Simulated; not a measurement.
# SiNH, PBE: a self-consistent calculation at fixed positions

Program: an electronic-structure code (development build), plane waves with its own PAW datasets. The system is an isolated atom, molecule or cluster in a periodic box.

## Input

Lengths are in Å, energies in eV and positions fractional. Keys for the starting density, mixing and convergence are left out.

```yaml
crystal:
  lattice:
    - [12.848176, 0.0, 0.0]
    - [0.0, 11.751276, 0.0]
    - [0.0, 0.0, 10.844765]
  atoms:
    - { symbol: Si, position: [0.49522879, 0.502123552, 0.499615252] }
    - { symbol: "N", position: [0.595217989, 0.55743441, 0.520440445] }
    - { symbol: H, position: [0.404782011, 0.44256559, 0.479559555] }
kpoints:
  mp_grid: { grid: [1, 1, 1], shift: [0.0, 0.0, 0.0] }
magnetization:
  spin_polarized: false
scf:
  occupations: { method: fixed }
  lower_state_search: "off"
hamiltonian:
  pseudopotentials: { kind: paw }
  xc: pbe
basis:
  ecutwfc: 420
```

## Result

- Free energy: -1030.7899 eV per cell, -343.5966 eV per atom (its zero depends on the PAW datasets)
- Valence electrons: 10
- k-points at the start of the run: 1
- Spin: not polarised

Electrons near each atom are the smooth valence density's integral over a sphere (radii in Å: Si 1.40, N 1.02, H 0.66). The spheres may overlap, only waves up to 11 Å⁻¹ are summed, and the values aren't ionic charges.

| Atom | Electrons |
|---|---|
| Si 1 | 4.72 |
| N 2 | 4.84 |
| H 3 | 0.75 |

Long-wave Fourier components of the smooth valence density, as its integral over the cell times exp(-iG·r), in electrons:

| h k l | d, Å | Re | Im |
|---|---|---|---|
| 1 0 0 | 12.848 | -8.49 | 2.44 |
| 0 1 0 | 11.751 | -9.11 | 1.62 |
| 0 0 1 | 10.845 | -9.39 | 0.56 |
| 1 1 0 | 8.671 | 6.51 | -3.52 |
| 1 -1 0 | 8.671 | 8.97 | -0.89 |
| 1 0 1 | 8.287 | 7.52 | -2.77 |
| 1 0 -1 | 8.287 | 8.40 | -1.87 |
| 0 1 1 | 7.970 | 8.27 | -2.05 |
| 0 1 -1 | 7.970 | 8.83 | -1.03 |
| 1 1 1 | 6.772 | -5.47 | 3.64 |
| 1 1 -1 | 6.772 | -6.72 | 3.03 |
| 1 -1 1 | 6.772 | -8.26 | 1.36 |
| 1 -1 -1 | 6.772 | -8.61 | 0.34 |
| 2 0 0 | 6.424 | 4.79 | -3.69 |

This state isn't known to be the ground state.
